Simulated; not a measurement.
# Hf4Si4Ag4, r2SCAN: a self-consistent calculation at fixed positions

Program: an electronic-structure code (development build), plane waves with its own PAW datasets. The cell is a known structure type with other elements put in, then strained and with its atoms displaced. It was generated, and needn't be a real material.

## Input

Lengths are in Å, energies in eV and positions fractional. Keys for the starting density, mixing and convergence are left out.

```yaml
crystal:
  lattice:
    - [7.041366, -0.17958, 0.034113]
    - [-0.106937, 3.937465, -0.048165]
    - [0.037145, -0.088071, 7.719383]
  atoms:
    - { symbol: Hf, position: [0.995129, 0.281378, 0.67667] }
    - { symbol: Hf, position: [0.508655, 0.718808, 0.198353] }
    - { symbol: Hf, position: [0.539736, 0.270294, 0.83076] }
    - { symbol: Hf, position: [0.957621, 0.661981, 0.332378] }
    - { symbol: Si, position: [0.291128, 0.176135, 0.389575] }
    - { symbol: Si, position: [0.248251, 0.683494, 0.900906] }
    - { symbol: Si, position: [0.754496, 0.200647, 0.127218] }
    - { symbol: Si, position: [0.761335, 0.715416, 0.596967] }
    - { symbol: Ag, position: [0.155885, 0.208948, 0.060405] }
    - { symbol: Ag, position: [0.352566, 0.766206, 0.565861] }
    - { symbol: Ag, position: [0.649869, 0.219018, 0.429693] }
    - { symbol: Ag, position: [0.812158, 0.724255, 0.927654] }
kpoints:
  mp_grid: { grid: [3, 5, 3], shift: [0.5, 0.5, 0.5] }
magnetization:
  spin_polarized: false
scf:
  occupations: { method: fermi_dirac }
  lower_state_search: "off"
hamiltonian:
  pseudopotentials: { kind: paw }
  xc: r2scan
basis:
  ecutwfc: 500
```

## Result

- Free energy: -95905.4162 eV per cell, -7992.1180 eV per atom (its zero depends on the PAW datasets)
- Energy extrapolated to zero smearing: -95905.3198 eV per cell
- Valence electrons: 196
- k-points at the start of the run: 23
- Spin: not polarised

Electrons near each atom are the smooth valence density's integral over a sphere (radii in Å: Hf 1.40, Si 1.40, Ag 1.40). The spheres may overlap, only waves up to 11 Å⁻¹ are summed, and the values aren't ionic charges.

| Atom | Electrons |
|---|---|
| Hf 1 | 23.92 |
| Hf 2 | 23.99 |
| Hf 3 | 23.88 |
| Hf 4 | 23.97 |
| Si 5 | 3.65 |
| Si 6 | 3.54 |
| Si 7 | 3.76 |
| Si 8 | 3.84 |
| Ag 9 | 18.32 |
| Ag 10 | 18.40 |
| Ag 11 | 18.58 |
| Ag 12 | 18.42 |

Long-wave Fourier components of the smooth valence density, as its integral over the cell times exp(-iG·r), in electrons:

| h k l | d, Å | Re | Im |
|---|---|---|---|
| 0 0 1 | 7.718 | -3.37 | -1.07 |
| 1 0 0 | 7.034 | -4.92 | 16.1 |
| 1 0 1 | 5.221 | -5.65 | 3.88 |
| 1 0 -1 | 5.176 | -6.38 | -3.20 |
| 0 1 0 | 3.933 | -15.1 | -2.23 |
| 0 0 2 | 3.859 | -8.20 | 8.14 |
| 0 1 -1 | 3.537 | -37.6 | -5.98 |
| 2 0 0 | 3.517 | 41.5 | -2.15 |
| 1 -1 0 | 3.512 | -7.12 | -1.95 |
| 0 1 1 | 3.471 | 40.0 | -1.11 |
| 1 0 2 | 3.396 | -33.8 | -12.6 |
| 1 0 -2 | 3.371 | 37.7 | -2.01 |
| 1 1 0 | 3.358 | -10.4 | -12.8 |
| 1 -1 1 | 3.227 | 44.8 | -8.33 |

This state isn't known to be the ground state.
